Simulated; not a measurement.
# Au2YbIn, a composed functional: a self-consistent calculation at fixed positions

Program: an electronic-structure code (development build), plane waves with its own PAW datasets. The cell is a known structure type with other elements put in, then strained and with its atoms displaced. It was generated, and needn't be a real material.

## Input

Lengths are in Å, energies in eV and positions fractional. Keys for the starting density, mixing and convergence are left out.

```yaml
crystal:
  lattice:
    - [4.6e-05, 3.505598, 3.463154]
    - [3.465258, 0.001451, 3.461749]
    - [3.45254, 3.491476, 0.014169]
  atoms:
    - { symbol: Au, position: [0.326665, 0.210819, 0.231203] }
    - { symbol: Au, position: [0.701859, 0.784762, 0.823986] }
    - { symbol: Yb, position: [0.493947, 0.538142, 0.443719] }
    - { symbol: In, position: [0.031804, 0.049035, 0.965751] }
kpoints:
  mp_grid: { grid: [5, 5, 5], shift: [0.0, 0.0, 0.0] }
magnetization:
  spin_polarized: false
scf:
  occupations: { method: methfessel_paxton, width: 0.1408 }
  lower_state_search: "off"
hamiltonian:
  pseudopotentials: { kind: paw }
  xc: { exchange: { rpw86: 0.84, slater: 0.16 }, correlation: pbe }
basis:
  ecutwfc: 420
```

## Result

- Free energy: -45722.5543 eV per cell, -11430.6386 eV per atom (its zero depends on the PAW datasets)
- Energy extrapolated to zero smearing: -45722.5735 eV per cell
- Valence electrons: 75
- k-points at the start of the run: 63
- Spin: not polarised

Electrons near each atom are the smooth valence density's integral over a sphere (radii in Å: Au 1.40, Yb 1.40, In 1.40). The spheres may overlap, only waves up to 11 Å⁻¹ are summed, and the values aren't ionic charges.

| Atom | Electrons |
|---|---|
| Au 1 | 17.94 |
| Au 2 | 17.99 |
| Yb 3 | 22.29 |
| In 4 | 11.52 |

Long-wave Fourier components of the smooth valence density, as its integral over the cell times exp(-iG·r), in electrons:

| h k l | d, Å | Re | Im |
|---|---|---|---|
| 1 1 1 | 4.013 | -13.5 | -4.65 |
| 1 0 0 | 4.013 | -20.7 | -1.61 |
| 0 1 0 | 4.011 | -2.94 | 1.77 |
| 0 0 1 | 3.992 | -0.56 | -6.02 |
| 1 0 1 | 3.498 | -0.35 | 13.8 |
| 0 1 1 | 3.459 | 3.65 | 4.86 |
| 1 1 0 | 3.455 | -1.03 | -5.74 |
| 1 -1 0 | 2.464 | 35.3 | 3.01 |
| 2 1 1 | 2.464 | 36.9 | -6.29 |
| 1 1 2 | 2.455 | 34.4 | -0.64 |
| 0 1 -1 | 2.453 | 35.7 | -7.50 |
| 1 2 1 | 2.449 | 36.4 | -8.82 |
| 1 0 -1 | 2.440 | 33.6 | -5.65 |
| 2 0 1 | 2.109 | 0.32 | -8.73 |

This state isn't known to be the ground state.
